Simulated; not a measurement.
# CeNi, PBE: a self-consistent calculation at fixed positions

Program: an electronic-structure code (development build), plane waves with its own PAW datasets. The cell is a known structure type with other elements put in, then strained and with its atoms displaced. It was generated, and needn't be a real material.

## Input

Lengths are in Å, energies in eV and positions fractional. Keys for the starting density, mixing and convergence are left out.

```yaml
crystal:
  lattice:
    - [3.422772, 0.054207, 0.03802]
    - [0.054207, 3.397341, 0.00974]
    - [0.03802, 0.00974, 3.391911]
  atoms:
    - { symbol: Ce, position: [0.520603, 0.546826, 0.5247] }
    - { symbol: Ni, position: [0.004015, 0.98155, 0.998651] }
kpoints:
  mp_grid: { grid: [5, 5, 5], shift: [0.5, 0.5, 0.5] }
magnetization:
  spin_polarized: false
scf:
  occupations: { method: fermi_dirac }
  lower_state_search: "off"
hamiltonian:
  pseudopotentials: { kind: paw }
  xc: pbe
basis:
  ecutwfc: 420
```

## Result

- Free energy: -12415.7915 eV per cell, -6207.8957 eV per atom (its zero depends on the PAW datasets)
- Energy extrapolated to zero smearing: -12415.7019 eV per cell
- Valence electrons: 30
- k-points at the start of the run: 63
- Spin: not polarised

Electrons near each atom are the smooth valence density's integral over a sphere (radii in Å: Ce 1.40, Ni 1.38). The spheres may overlap, only waves up to 11 Å⁻¹ are summed, and the values aren't ionic charges.

| Atom | Electrons |
|---|---|
| Ce 1 | 9.50 |
| Ni 2 | 17.62 |

Long-wave Fourier components of the smooth valence density, as its integral over the cell times exp(-iG·r), in electrons:

| h k l | d, Å | Re | Im |
|---|---|---|---|
| 1 0 0 | 3.421 | 8.92 | 0.36 |
| 0 1 0 | 3.396 | 9.03 | 3.31 |
| 0 0 1 | 3.391 | 8.96 | 0.99 |
| 1 1 0 | 2.449 | 14.8 | -0.11 |
| 1 0 1 | 2.436 | 14.9 | -1.02 |
| 0 1 1 | 2.406 | 14.4 | 0.27 |
| 0 1 -1 | 2.393 | 14.6 | 0.90 |
| 1 0 -1 | 2.382 | 14.7 | -0.33 |
| 1 -1 0 | 2.373 | 14.5 | -1.23 |
| 1 1 1 | 2.004 | 9.04 | 1.91 |
| 1 1 -1 | 1.967 | 8.82 | 1.23 |
| 1 -1 1 | 1.955 | 8.70 | -1.37 |
| 1 -1 -1 | 1.933 | 8.72 | -1.93 |
| 2 0 0 | 1.710 | 9.48 | -0.57 |

This state isn't known to be the ground state.
